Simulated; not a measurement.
# As, PBE: a self-consistent calculation at fixed positions

Program: an electronic-structure code (development build), plane waves with its own PAW datasets. The system is an isolated atom, molecule or cluster in a periodic box.

## Input

Lengths are in Å, energies in eV and positions fractional. Keys for the starting density, mixing and convergence are left out.

```yaml
crystal:
  lattice:
    - [11.55713, 0.0, 0.0]
    - [0.0, 11.563881, 0.0]
    - [0.0, 0.0, 11.732816]
  atoms:
    - { symbol: As, position: [0.5, 0.5, 0.5], spin: 3.0 }
kpoints:
  mp_grid: { grid: [1, 1, 1], shift: [0.0, 0.0, 0.0] }
magnetization:
  spin_polarized: true
scf:
  occupations: { method: gaussian, width: 0.0104 }
hamiltonian:
  pseudopotentials: { kind: paw }
  xc: pbe
basis:
  ecutwfc: 420
```

## Result

- Free energy: -4853.1684 eV per cell, -4853.1684 eV per atom (its zero depends on the PAW datasets)
- Energy extrapolated to zero smearing: -4853.1684 eV per cell
- Valence electrons: 15
- k-points at the start of the run: 1
- Spin: collinear
- Total spin moment of the cell: about 3.0 μB

Electrons near each atom are the smooth valence density's integral over a sphere (radii in Å: As 1.40). The spheres may overlap, only waves up to 11 Å⁻¹ are summed, and the values aren't ionic charges. The spin moments are the program's own, from other spheres that don't overlap.

| Atom | Electrons | Spin moment, μB |
|---|---|---|
| As 1 | 13.47 | 3.00 |

Long-wave Fourier components of the smooth valence density, as its integral over the cell times exp(-iG·r), in electrons:

| h k l | d, Å | Re | Im |
|---|---|---|---|
| 0 0 1 | 11.733 | -14.5 | 0.00 |
| 0 1 0 | 11.564 | -14.5 | 0.00 |
| 1 0 0 | 11.557 | -14.5 | 0.00 |
| 0 1 1 | 8.236 | 14.0 | 0.00 |
| 0 1 -1 | 8.236 | 14.0 | 0.00 |
| 1 0 1 | 8.233 | 14.0 | 0.00 |
| 1 0 -1 | 8.233 | 14.0 | 0.00 |
| 1 1 0 | 8.175 | 14.0 | 0.00 |
| 1 -1 0 | 8.175 | 14.0 | 0.00 |
| 1 1 1 | 6.707 | -13.6 | 0.00 |
| 1 1 -1 | 6.707 | -13.6 | 0.00 |
| 1 -1 1 | 6.707 | -13.6 | 0.00 |
| 1 -1 -1 | 6.707 | -13.6 | 0.00 |
| 0 0 2 | 5.866 | 13.2 | 0.00 |

This state isn't known to be the ground state.
